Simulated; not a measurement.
# Dy2PSi4Al6, PBE: a self-consistent calculation at fixed positions

Program: an electronic-structure code (development build), plane waves with its own PAW datasets. The cell is disordered. It was generated, and needn't be a real material.

## Input

Lengths are in Å, energies in eV and positions fractional. Keys for the starting density, mixing and convergence are left out.

```yaml
crystal:
  lattice:
    - [6.720565, 0.741297, -0.981914]
    - [-0.192214, 6.404351, 0.348039]
    - [-0.251495, 0.251267, 6.16571]
  atoms:
    - { symbol: Dy, position: [0.584375, 0.374072, 0.050006] }
    - { symbol: Dy, position: [0.135085, 0.322566, 0.340904] }
    - { symbol: P, position: [0.058358, 0.882861, 0.245268] }
    - { symbol: Si, position: [0.378516, 0.959662, 0.635293] }
    - { symbol: Si, position: [0.045442, 0.335963, 0.821003] }
    - { symbol: Si, position: [0.291316, 0.048083, 0.02801] }
    - { symbol: Si, position: [0.90401, 0.642831, 0.981755] }
    - { symbol: Al, position: [0.690174, 0.922961, 0.265837] }
    - { symbol: Al, position: [0.236324, 0.698323, 0.882639] }
    - { symbol: Al, position: [0.598487, 0.246852, 0.543336] }
    - { symbol: Al, position: [0.404158, 0.688348, 0.33033] }
    - { symbol: Al, position: [0.834575, 0.031938, 0.881519] }
    - { symbol: Al, position: [0.939106, 0.673215, 0.560493] }
kpoints:
  mp_grid: { grid: [3, 3, 3], shift: [0.0, 0.0, 0.0] }
magnetization:
  spin_polarized: false
scf:
  occupations: { method: fermi_dirac }
  lower_state_search: "off"
hamiltonian:
  pseudopotentials: { kind: paw }
  xc: pbe
basis:
  ecutwfc: 420
```

## Result

- Free energy: -27726.2419 eV per cell, -2132.7878 eV per atom (its zero depends on the PAW datasets)
- Energy extrapolated to zero smearing: -27725.4334 eV per cell
- Valence electrons: 79
- k-points at the start of the run: 14
- Spin: not polarised

Electrons near each atom are the smooth valence density's integral over a sphere (radii in Å: Dy 1.40, P 1.39, Si 1.40, Al 1.40). The spheres may overlap, only waves up to 11 Å⁻¹ are summed, and the values aren't ionic charges.

| Atom | Electrons |
|---|---|
| Dy 1 | 17.93 |
| Dy 2 | 17.92 |
| P 3 | 4.69 |
| Si 4 | 3.15 |
| Si 5 | 3.34 |
| Si 6 | 3.37 |
| Si 7 | 3.48 |
| Al 8 | 2.09 |
| Al 9 | 2.28 |
| Al 10 | 2.00 |
| Al 11 | 2.09 |
| Al 12 | 2.16 |
| Al 13 | 2.13 |

Long-wave Fourier components of the smooth valence density, as its integral over the cell times exp(-iG·r), in electrons:

| h k l | d, Å | Re | Im |
|---|---|---|---|
| 1 0 0 | 6.694 | 1.58 | -7.53 |
| 0 1 0 | 6.361 | -13.3 | -21.8 |
| 0 0 1 | 6.039 | 10.4 | -19.0 |
| 1 0 -1 | 4.971 | -6.94 | 17.1 |
| 1 1 0 | 4.834 | -1.29 | 0.41 |
| 0 1 1 | 4.644 | -18.0 | 3.88 |
| 1 -1 0 | 4.417 | 6.62 | -4.95 |
| 0 1 -1 | 4.156 | 4.72 | -9.20 |
| 1 0 1 | 4.117 | -20.7 | 8.29 |
| 1 -1 -1 | 3.964 | -3.88 | -11.7 |
| 1 1 -1 | 3.871 | 20.0 | 0.75 |
| 1 1 1 | 3.683 | 19.0 | 8.92 |
| 2 0 0 | 3.347 | 6.41 | -23.7 |
| 1 -1 1 | 3.267 | 5.95 | -27.3 |

This state isn't known to be the ground state.
